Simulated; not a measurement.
# RhFe, r2SCAN0: a self-consistent calculation at fixed positions

Program: an electronic-structure code (development build), plane waves with its own PAW datasets. The cell matches entry 1541194 of the Crystallography Open Database, at 0.984 times its volume per atom.

## Input

Lengths are in Å, energies in eV and positions fractional. Keys for the starting density, mixing and convergence are left out.

```yaml
crystal:
  lattice:
    - [2.976709, 0.0, 0.0]
    - [0.0, 2.976709, 0.0]
    - [0.0, 0.0, 2.976709]
  atoms:
    - { symbol: Rh, position: [0.5, 0.5, 0.5], spin: 1.0 }
    - { symbol: Fe, position: [0.0, 0.0, 0.0], spin: 4.0 }
kpoints:
  mp_grid: { grid: [6, 6, 6], shift: [0, 0, 0] }
magnetization:
  spin_polarized: true
scf:
  occupations: { method: fermi_dirac, width: 0.0187 }
hamiltonian:
  pseudopotentials: { kind: paw }
  xc: r2scan0
basis:
  ecutwfc: 500
```

## Result

- Free energy: -10898.6112 eV per cell, -5449.3056 eV per atom (its zero depends on the PAW datasets)
- Energy extrapolated to zero smearing: -10898.6111 eV per cell
- Valence electrons: 33
- k-points at the start of the run: 20
- Spin: collinear
- Total spin moment of the cell: about 4.8 μB

Electrons near each atom are the smooth valence density's integral over a sphere (radii in Å: Rh 1.40, Fe 1.40). The spheres may overlap, only waves up to 11 Å⁻¹ are summed, and the values aren't ionic charges. The spin moments are the program's own, from other spheres that don't overlap.

| Atom | Electrons | Spin moment, μB |
|---|---|---|
| Rh 1 | 16.55 | 1.23 |
| Fe 2 | 15.63 | 3.80 |

Long-wave Fourier components of the smooth valence density, as its integral over the cell times exp(-iG·r), in electrons:

| h k l | d, Å | Re | Im |
|---|---|---|---|
| 0 0 1 | 2.977 | 0.57 | 0.00 |
| 0 1 0 | 2.977 | 0.57 | 0.00 |
| 1 0 0 | 2.977 | 0.57 | 0.00 |
| 0 1 1 | 2.105 | 15.9 | 0.00 |
| 0 1 -1 | 2.105 | 15.9 | 0.00 |
| 1 0 1 | 2.105 | 15.8 | 0.00 |
| 1 0 -1 | 2.105 | 15.8 | 0.00 |
| 1 1 0 | 2.105 | 15.9 | 0.00 |
| 1 -1 0 | 2.105 | 15.9 | 0.00 |
| 1 1 1 | 1.719 | 2.00 | 0.00 |
| 1 1 -1 | 1.719 | 2.00 | 0.00 |
| 1 -1 1 | 1.719 | 2.00 | 0.00 |
| 1 -1 -1 | 1.719 | 2.00 | 0.00 |
| 0 0 2 | 1.488 | 9.53 | 0.00 |

This state isn't known to be the ground state.
